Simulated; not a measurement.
# MoGe2, r2SCAN: a self-consistent calculation at fixed positions

Program: an electronic-structure code (development build), plane waves with its own PAW datasets. The cell is a known structure type with other elements put in, at an estimated volume. It was generated, and needn't be a real material.

## Input

Lengths are in Å, energies in eV and positions fractional. Keys for the starting density, mixing and convergence are left out.

```yaml
crystal:
  lattice:
    - [1.871299, 3.241181, 0.0]
    - [-1.871299, 3.241181, 0.0]
    - [0.0, 0.0, 3.997826]
  atoms:
    - { symbol: Mo, position: [0.0, 0.0, 0.0] }
    - { symbol: Ge, position: [0.3333, 0.3334, 0.5] }
    - { symbol: Ge, position: [0.6666, 0.6667, 0.5] }
kpoints:
  mp_grid: { grid: [6, 6, 5], shift: [0.0, 0.0, 0.0] }
magnetization:
  spin_polarized: false
scf:
  occupations: { method: methfessel_paxton, width: 0.0451 }
  lower_state_search: "off"
hamiltonian:
  pseudopotentials: { kind: paw }
  xc: r2scan
basis:
  ecutwfc: 500
```

## Result

- Free energy: -13568.4712 eV per cell, -4522.8237 eV per atom (its zero depends on the PAW datasets)
- Energy extrapolated to zero smearing: -13568.4713 eV per cell
- Valence electrons: 42
- k-points at the start of the run: 39
- Spin: not polarised

Electrons near each atom are the smooth valence density's integral over a sphere (radii in Å: Mo 1.40, Ge 1.40). The spheres may overlap, only waves up to 11 Å⁻¹ are summed, and the values aren't ionic charges.

| Atom | Electrons |
|---|---|
| Mo 1 | 12.43 |
| Ge 2 | 13.85 |
| Ge 3 | 13.85 |

Long-wave Fourier components of the smooth valence density, as its integral over the cell times exp(-iG·r), in electrons:

| h k l | d, Å | Re | Im |
|---|---|---|---|
| 0 0 1 | 3.998 | -12.4 | 0.00 |
| 0 1 0 | 3.241 | -1.76 | 0.00 |
| 1 0 0 | 3.241 | -1.76 | 0.00 |
| 1 1 0 | 3.241 | -1.76 | 0.00 |
| 0 1 1 | 2.518 | 14.9 | 0.00 |
| 0 1 -1 | 2.518 | 14.9 | 0.00 |
| 1 0 1 | 2.518 | 14.9 | 0.00 |
| 1 0 -1 | 2.518 | 14.9 | 0.00 |
| 1 1 1 | 2.518 | 14.9 | 0.00 |
| 1 1 -1 | 2.518 | 14.9 | 0.00 |
| 0 0 2 | 1.999 | 18.9 | 0.00 |
| 1 -1 0 | 1.871 | 17.7 | 0.01 |
| 1 2 0 | 1.871 | 17.7 | 0.00 |
| 2 1 0 | 1.871 | 17.7 | 0.00 |

This state isn't known to be the ground state.
